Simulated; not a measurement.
# S2YbNa, PBE with spin-orbit coupling: a self-consistent calculation at fixed positions

Program: an electronic-structure code (development build), plane waves with its own PAW datasets. The cell matches entry 1537918 of the Crystallography Open Database, at 1.030 times its volume per atom.

## Input

Lengths are in Å, energies in eV and positions fractional. Keys for the starting density, mixing and convergence are left out.

```yaml
crystal:
  lattice:
    - [3.948448, 0.0, 0.0]
    - [-1.974224, 3.419457, 0.0]
    - [-1.974224, 1.139819, 6.732225]
  atoms:
    - { symbol: S, position: [0.26, 0.74, 0.78] }
    - { symbol: S, position: [0.74, 0.26, 0.22] }
    - { symbol: Yb, position: [0.0, 0.0, 0.0], spin: 1, spin_axis: [-0.27776, 0.16036, 0.94717] }
    - { symbol: Na, position: [0.5, 0.5, 0.5] }
kpoints:
  mp_grid: { grid: [5, 5, 3], shift: [0.0, 0.0, 0.5] }
magnetization:
  noncollinear: true
  spin_orbit: true
scf:
  occupations: { method: gaussian, width: 0.2176 }
hamiltonian:
  pseudopotentials: { kind: paw_fr }
  xc: pbe
basis:
  ecutwfc: 420
```

## Result

- Free energy: -17108.0877 eV per cell, -4277.0219 eV per atom (its zero depends on the PAW datasets)
- Energy extrapolated to zero smearing: -17108.0240 eV per cell
- Valence electrons: 45
- k-points at the start of the run: 38
- Spin: spinor wavefunctions
- Total spin moment of the cell: about (0.0, 0.0, 0.2) μB

Electrons near each atom are the smooth valence density's integral over a sphere (radii in Å: S 1.32, Yb 1.40, Na 1.40). The spheres may overlap, only waves up to 11 Å⁻¹ are summed, and the values aren't ionic charges. The spin moments are the program's own, under a smooth weight round each atom that overlaps its neighbours', so an atom can show some of a neighbour's spin and they needn't add up to the total.

| Atom | Electrons | Spin moment (x, y, z), μB |
|---|---|---|
| S 1 | 5.37 | 0.00, 0.00, 0.02 |
| S 2 | 5.37 | 0.00, 0.00, 0.02 |
| Yb 3 | 21.97 | -0.01, 0.01, 0.15 |
| Na 4 | 8.23 | 0.00, 0.00, 0.00 |

Long-wave Fourier components of the smooth valence density, as the integral over the cell of the density times exp(-iG·r), in electrons:

| h k l | d, Å | Re | Im |
|---|---|---|---|
| 0 0 1 | 6.732 | 15.5 | 0.00 |
| 0 1 0 | 3.372 | 10.0 | 0.00 |
| 1 0 0 | 3.372 | 10.0 | 0.00 |
| 1 -1 -1 | 3.372 | 10.0 | 0.00 |
| 0 0 2 | 3.366 | 18.4 | 0.00 |
| 0 1 1 | 3.239 | 17.9 | 0.00 |
| 1 0 -1 | 3.239 | 17.9 | 0.00 |
| 1 -1 0 | 3.239 | 17.9 | 0.00 |
| 0 1 -1 | 2.831 | 26.9 | 0.00 |
| 1 0 1 | 2.831 | 26.9 | 0.00 |
| 1 -1 -2 | 2.831 | 26.9 | 0.00 |
| 0 1 2 | 2.610 | 7.39 | 0.00 |
| 1 0 -2 | 2.610 | 7.39 | 0.00 |
| 1 -1 1 | 2.610 | 7.39 | 0.00 |

This state isn't known to be the ground state.
